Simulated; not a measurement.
# CeB6, r2SCAN +U: a self-consistent calculation at fixed positions

Program: an electronic-structure code (development build), plane waves with its own PAW datasets. The cell matches entry 2103133 of the Crystallography Open Database, at 1.019 times its volume per atom.

## Input

Lengths are in Å, energies in eV and positions fractional. Keys for the starting density, mixing and convergence are left out.

```yaml
crystal:
  lattice:
    - [4.16308897, 0.0, 0.0]
    - [0.0, 4.16308897, 0.0]
    - [0.0, 0.0, 4.16308897]
  atoms:
    - { symbol: Ce, position: [0.5, 0.5, 0.5] }
    - { symbol: B, position: [0.0, 0.0, 0.2984] }
    - { symbol: B, position: [0.0, 0.0, 0.7016] }
    - { symbol: B, position: [0.2984, 0.0, 0.0] }
    - { symbol: B, position: [0.7016, 0.0, 0.0] }
    - { symbol: B, position: [0.0, 0.2984, 0.0] }
    - { symbol: B, position: [0.0, 0.7016, 0.0] }
kpoints:
  mp_grid: { grid: [4, 4, 4], shift: [0.5, 0.5, 0.5] }
magnetization:
  spin_polarized: true
scf:
  occupations: { method: fermi_dirac }
hamiltonian:
  pseudopotentials: { kind: paw }
  xc: r2scan
  hubbard:
    projectors: all-electron-ortho-atomic
    sites: [{ species: Ce, l: f, u_eff: 2.87 }]
basis:
  ecutwfc: 500
```

## Result

- Free energy: -7532.8092 eV per cell, -1076.1156 eV per atom (its zero depends on the PAW datasets)
- Energy extrapolated to zero smearing: -7532.7861 eV per cell
- Valence electrons: 30
- k-points at the start of the run: 32 (the crystal's symmetry wasn't imposed)
- Spin: collinear
- Total spin moment of the cell: about 1.2 μB

Electrons near each atom are the smooth valence density's integral over a sphere (radii in Å: Ce 1.40, B 1.15). The spheres may overlap, only waves up to 11 Å⁻¹ are summed, and the values aren't ionic charges. The spin moments are the program's own, from other spheres that don't overlap.

| Atom | Electrons | Spin moment, μB |
|---|---|---|
| Ce 1 | 9.25 | 1.06 |
| B 2 | 3.59 | 0.00 |
| B 3 | 3.59 | 0.00 |
| B 4 | 3.59 | 0.00 |
| B 5 | 3.59 | 0.00 |
| B 6 | 3.59 | 0.00 |
| B 7 | 3.59 | 0.00 |

Eigenvalues of the Hubbard occupation matrices (spin up; spin down):

- Ce 1 4f: 0.01 0.01 0.01 0.02 0.03 0.03 0.99; 0.01 0.01 0.01 0.01 0.01 0.01 0.02

Long-wave Fourier components of the smooth valence density, as its integral over the cell times exp(-iG·r), in electrons:

| h k l | d, Å | Re | Im |
|---|---|---|---|
| 0 1 1 | 2.944 | 5.48 | 0.00 |
| 0 1 -1 | 2.944 | 5.48 | 0.00 |
| 1 0 1 | 2.944 | 5.48 | 0.00 |
| 1 0 -1 | 2.944 | 5.48 | 0.00 |
| 1 1 0 | 2.944 | 5.48 | 0.00 |
| 1 -1 0 | 2.944 | 5.48 | 0.00 |
| 1 1 1 | 2.404 | -4.67 | 0.00 |
| 1 1 -1 | 2.404 | -4.64 | 0.00 |
| 1 -1 1 | 2.404 | -4.64 | 0.00 |
| 1 -1 -1 | 2.404 | -4.64 | 0.00 |
| 0 0 2 | 2.082 | 3.33 | 0.00 |
| 0 2 0 | 2.082 | 3.33 | 0.00 |
| 2 0 0 | 2.082 | 3.33 | 0.00 |
| 0 1 2 | 1.862 | -1.15 | 0.00 |

This state isn't known to be the ground state. An open f shell has many self-consistent states, and a run often ends in a higher one.
